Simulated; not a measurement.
# Si2Lu2Hg2, r2SCAN0: a self-consistent calculation at fixed positions

Program: an electronic-structure code (development build), plane waves with its own PAW datasets. The cell is a known structure type with other elements put in, at an estimated volume. It was generated, and needn't be a real material.

## Input

Lengths are in Å, energies in eV and positions fractional. Keys for the starting density, mixing and convergence are left out.

```yaml
crystal:
  lattice:
    - [4.449862, 0.0, 0.0]
    - [-2.224931, 3.853698, 0.0]
    - [0.0, 0.0, 7.231395]
  atoms:
    - { symbol: Si, position: [0.3333, 0.6667, 0.2886] }
    - { symbol: Si, position: [0.6666, 0.3333, 0.7886] }
    - { symbol: Lu, position: [0.0, 0.0, 0.9941] }
    - { symbol: Lu, position: [0.0, 0.0, 0.4941] }
    - { symbol: Hg, position: [0.3333, 0.6667, 0.7] }
    - { symbol: Hg, position: [0.6666, 0.3333, 0.2] }
kpoints:
  mp_grid: { grid: [3, 3, 2], shift: [0, 0, 0] }
magnetization:
  spin_polarized: false
scf:
  occupations: { method: gaussian, width: 0.0905 }
hamiltonian:
  pseudopotentials: { kind: paw }
  xc: r2scan0
basis:
  ecutwfc: 500
```

## Result

The hybrid ran on the mesh above. Its free energy and density were then corrected to a 5×5×3 mesh, by adding the change that an r2SCAN run showed between the two meshes.

- Free energy: -58407.5024 eV per cell, -9734.5837 eV per atom (its zero depends on the PAW datasets)
- Valence electrons: 98
- k-points at the start of the run: 8
- Spin: not polarised

Electrons near each atom are the smooth valence density's integral over a sphere (radii in Å: Si 1.40, Lu 1.40, Hg 1.40). The spheres may overlap, only waves up to 11 Å⁻¹ are summed, and the values aren't ionic charges.

| Atom | Electrons |
|---|---|
| Si 1 | 3.31 |
| Si 2 | 3.31 |
| Lu 3 | 22.82 |
| Lu 4 | 22.82 |
| Hg 5 | 18.86 |
| Hg 6 | 18.86 |

Long-wave Fourier components of the smooth valence density, as its integral over the cell times exp(-iG·r), in electrons:

| h k l | d, Å | Re | Im |
|---|---|---|---|
| 0 1 0 | 3.854 | 22.1 | 0.00 |
| 1 0 0 | 3.854 | 22.1 | -0.01 |
| 1 -1 0 | 3.854 | 22.1 | -0.01 |
| 0 0 2 | 3.616 | 11.5 | -12.5 |
| 0 1 1 | 3.401 | -20.2 | -7.96 |
| 0 1 -1 | 3.401 | 20.2 | -7.96 |
| 1 0 1 | 3.401 | 20.2 | 7.97 |
| 1 0 -1 | 3.401 | -20.2 | 7.96 |
| 1 -1 1 | 3.401 | -20.2 | -7.97 |
| 1 -1 -1 | 3.401 | 20.2 | -7.96 |
| 0 1 2 | 2.637 | 40.9 | 8.53 |
| 0 1 -2 | 2.637 | 40.9 | -8.53 |
| 1 0 2 | 2.637 | 40.9 | 8.54 |
| 1 0 -2 | 2.637 | 40.9 | -8.54 |

This state isn't known to be the ground state.
